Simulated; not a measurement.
# Ni2Si2Yb, LDA: a self-consistent calculation at fixed positions

Program: an electronic-structure code (development build), plane waves with its own PAW datasets. The cell is strained, with displaced atoms. It was generated, and needn't be a real material.

## Input

Lengths are in Å, energies in eV and positions fractional. Keys for the starting density, mixing and convergence are left out.

```yaml
crystal:
  lattice:
    - [0.014922, 3.868801, -0.004122]
    - [3.881786, 0.014922, -0.000886]
    - [1.949434, 1.946889, -4.724471]
  atoms:
    - { symbol: Ni, position: [0.748075, 0.255488, 0.48614], spin: 2.0 }
    - { symbol: Ni, position: [0.221266, 0.743401, 0.506755], spin: 2.0 }
    - { symbol: Si, position: [0.364708, 0.386453, 0.262681], spin: 0.0 }
    - { symbol: Si, position: [0.638811, 0.597761, 0.746991], spin: 0.0 }
    - { symbol: Yb, position: [0.988936, 0.968291, 0.00832], spin: 1.0 }
kpoints:
  mp_grid: { grid: [5, 5, 4], shift: [0.5, 0.5, 0.5] }
magnetization:
  spin_polarized: true
scf:
  occupations: { method: fermi_dirac }
hamiltonian:
  pseudopotentials: { kind: paw }
  xc: lda
basis:
  ecutwfc: 420
```

## Result

- Free energy: -26328.7212 eV per cell, -5265.7442 eV per atom (its zero depends on the PAW datasets)
- Energy extrapolated to zero smearing: -26328.6243 eV per cell
- Valence electrons: 68
- k-points at the start of the run: 50
- Spin: collinear, with every site's spin moment under 0.01 μB

Electrons near each atom are the smooth valence density's integral over a sphere (radii in Å: Ni 1.38, Si 1.40, Yb 1.40). The spheres may overlap, only waves up to 11 Å⁻¹ are summed, and the values aren't ionic charges.

| Atom | Electrons |
|---|---|
| Ni 1 | 18.24 |
| Ni 2 | 18.25 |
| Si 3 | 3.98 |
| Si 4 | 3.90 |
| Yb 5 | 22.19 |

Long-wave Fourier components of the smooth valence density, as its integral over the cell times exp(-iG·r), in electrons:

| h k l | d, Å | Re | Im |
|---|---|---|---|
| 0 0 1 | 4.722 | -12.0 | -1.77 |
| 0 1 1 | 3.591 | 15.2 | 2.61 |
| 0 1 0 | 3.590 | 14.0 | 3.46 |
| 1 0 1 | 3.583 | 15.1 | 0.35 |
| 1 0 0 | 3.577 | 18.3 | 1.52 |
| 1 1 1 | 2.751 | -9.05 | 0.15 |
| 1 -1 0 | 2.730 | -8.96 | -4.53 |
| 0 1 2 | 2.446 | 17.3 | 1.45 |
| 0 1 -1 | 2.445 | 17.0 | 3.55 |
| 1 0 2 | 2.444 | 13.9 | -0.72 |
| 1 0 -1 | 2.439 | 11.3 | 1.46 |
| 1 1 2 | 2.379 | 37.2 | 5.72 |
| 1 1 0 | 2.375 | 36.9 | 6.06 |
| 1 -1 1 | 2.364 | 37.3 | 0.23 |

This state isn't known to be the ground state.
